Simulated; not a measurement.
# Cd2Hg2S6, a composed functional: a self-consistent calculation at fixed positions

Program: an electronic-structure code (development build), plane waves with its own PAW datasets. The cell is a known structure type with other elements put in, at an estimated volume. It was generated, and needn't be a real material.

## Input

Lengths are in Å, energies in eV and positions fractional. Keys for the starting density, mixing and convergence are left out.

```yaml
crystal:
  lattice:
    - [3.207534, 5.55561, 0.0]
    - [-3.207534, 5.55561, 0.0]
    - [-3.207534, 1.851867, 6.696109]
  atoms:
    - { symbol: Cd, position: [0.3291, 0.3418, 0.9873] }
    - { symbol: Cd, position: [0.67128, 0.65744, 0.01394] }
    - { symbol: Hg, position: [0.0567, 0.8866, 0.17] }
    - { symbol: Hg, position: [0.9424, 0.1152, 0.8271] }
    - { symbol: S, position: [0.7651, 0.1362, 0.2603] }
    - { symbol: S, position: [0.0987, 0.5048, 0.2603] }
    - { symbol: S, position: [0.3965, 0.8384, 0.2603] }
    - { symbol: S, position: [0.2303, 0.8648, 0.7413] }
    - { symbol: S, position: [0.9049, 0.489, 0.7413] }
    - { symbol: S, position: [0.6061, 0.1636, 0.7413] }
kpoints:
  mp_grid: { grid: [4, 4, 3], shift: [0.0, 0.5, 0.5] }
magnetization:
  spin_polarized: false
scf:
  occupations: { method: fermi_dirac, width: 0.1135 }
  lower_state_search: "off"
hamiltonian:
  pseudopotentials: { kind: paw }
  xc: { exchange: r2scan, correlation: pbesol }
basis:
  ecutwfc: 500
```

## Result

- Free energy: -49680.6665 eV per cell, -4968.0667 eV per atom (its zero depends on the PAW datasets)
- Energy extrapolated to zero smearing: -49680.5076 eV per cell
- Valence electrons: 116
- k-points at the start of the run: 24
- Spin: not polarised

Electrons near each atom are the smooth valence density's integral over a sphere (radii in Å: Cd 1.40, Hg 1.40, S 1.32). The spheres may overlap, only waves up to 11 Å⁻¹ are summed, and the values aren't ionic charges.

| Atom | Electrons |
|---|---|
| Cd 1 | 18.52 |
| Cd 2 | 18.51 |
| Hg 3 | 19.67 |
| Hg 4 | 19.78 |
| S 5 | 5.48 |
| S 6 | 5.49 |
| S 7 | 5.48 |
| S 8 | 5.54 |
| S 9 | 5.54 |
| S 10 | 5.54 |

Long-wave Fourier components of the smooth valence density, as its integral over the cell times exp(-iG·r), in electrons:

| h k l | d, Å | Re | Im |
|---|---|---|---|
| 0 0 1 | 6.696 | 51.1 | 0.00 |
| 0 1 1 | 5.355 | 16.4 | 0.12 |
| 1 0 0 | 5.355 | 16.4 | 0.09 |
| 1 1 0 | 5.355 | 16.4 | -0.09 |
| 0 1 0 | 4.862 | 7.79 | -0.40 |
| 1 0 -1 | 4.862 | 7.78 | -0.42 |
| 1 1 1 | 4.862 | 7.78 | 0.42 |
| 1 1 -1 | 3.725 | -9.56 | -0.29 |
| 0 1 2 | 3.725 | -9.54 | 0.29 |
| 1 0 1 | 3.725 | -9.56 | 0.29 |
| 0 0 2 | 3.348 | -4.55 | -0.32 |
| 0 1 -1 | 3.256 | -24.1 | 0.00 |
| 1 0 -2 | 3.256 | -24.1 | -0.01 |
| 1 1 2 | 3.256 | -24.1 | 0.01 |

This state isn't known to be the ground state.
